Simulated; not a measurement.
# Ag2Te4Al2, a composed functional: a self-consistent calculation at fixed positions

Program: an electronic-structure code (development build), plane waves with its own PAW datasets. The cell is a known structure type with other elements put in, then strained and with its atoms displaced. It was generated, and needn't be a real material.

## Input

Lengths are in Å, energies in eV and positions fractional. Keys for the starting density, mixing and convergence are left out.

```yaml
crystal:
  lattice:
    - [-0.107364, 6.336295, -0.033345]
    - [6.197592, -0.107364, 0.059599]
    - [2.988529, 3.146124, -5.995002]
  atoms:
    - { symbol: Ag, position: [0.010604, 0.998042, 0.987626] }
    - { symbol: Ag, position: [0.750145, 0.242752, 0.497547] }
    - { symbol: Te, position: [0.3798, 0.38039, 0.747486] }
    - { symbol: Te, position: [0.615673, 0.12417, 0.254804] }
    - { symbol: Te, position: [0.870964, 0.858818, 0.75446] }
    - { symbol: Te, position: [0.133181, 0.628432, 0.245524] }
    - { symbol: Al, position: [0.509922, 0.493576, 0.000431] }
    - { symbol: Al, position: [0.241938, 0.74785, 0.502611] }
kpoints:
  mp_grid: { grid: [2, 2, 2], shift: [0, 0, 0] }
magnetization:
  spin_polarized: false
scf:
  occupations: { method: fermi_dirac }
hamiltonian:
  pseudopotentials: { kind: paw }
  xc:
    exchange: pbe
    correlation: pbe
    exx: [{ coeff: 0.32, omega: 1.182 }, { coeff: 0.125 }]
basis:
  ecutwfc: 420
```

## Result

The hybrid ran on the mesh above. Its free energy and density were then corrected to a 3×3×3 mesh, by adding the change that a PBE run showed between the two meshes.

- Free energy: -44205.5984 eV per cell, -5525.6998 eV per atom (its zero depends on the PAW datasets)
- Valence electrons: 108
- k-points at the start of the run: 8
- Spin: not polarised

Electrons near each atom are the smooth valence density's integral over a sphere (radii in Å: Ag 1.40, Te 1.40, Al 1.40). The spheres may overlap, only waves up to 11 Å⁻¹ are summed, and the values aren't ionic charges.

| Atom | Electrons |
|---|---|
| Ag 1 | 18.18 |
| Ag 2 | 18.19 |
| Te 3 | 14.22 |
| Te 4 | 14.24 |
| Te 5 | 14.27 |
| Te 6 | 14.22 |
| Al 7 | 2.04 |
| Al 8 | 2.01 |

Long-wave Fourier components of the smooth valence density, as the integral over the cell of the density times exp(-iG·r), in electrons:

| h k l | d, Å | Re | Im |
|---|---|---|---|
| 0 0 1 | 6.007 | 0.09 | 1.08 |
| 1 0 1 | 5.626 | 14.5 | -14.3 |
| 1 0 0 | 5.579 | 13.4 | 13.4 |
| 0 1 0 | 5.548 | 14.6 | -13.3 |
| 0 1 1 | 5.464 | 12.7 | 15.7 |
| 1 -1 0 | 4.506 | -0.05 | -1.88 |
| 1 1 1 | 4.355 | 0.09 | -1.41 |
| 1 -1 1 | 3.641 | 30.9 | 43.2 |
| 1 -1 -1 | 3.569 | 29.3 | -46.1 |
| 1 1 0 | 3.536 | 29.1 | 42.5 |
| 1 1 2 | 3.515 | 29.7 | -40.1 |
| 1 0 2 | 3.400 | 12.4 | 14.6 |
| 0 1 -1 | 3.392 | 13.3 | 14.1 |
| 1 0 -1 | 3.369 | 14.6 | -15.5 |

This state isn't known to be the ground state.
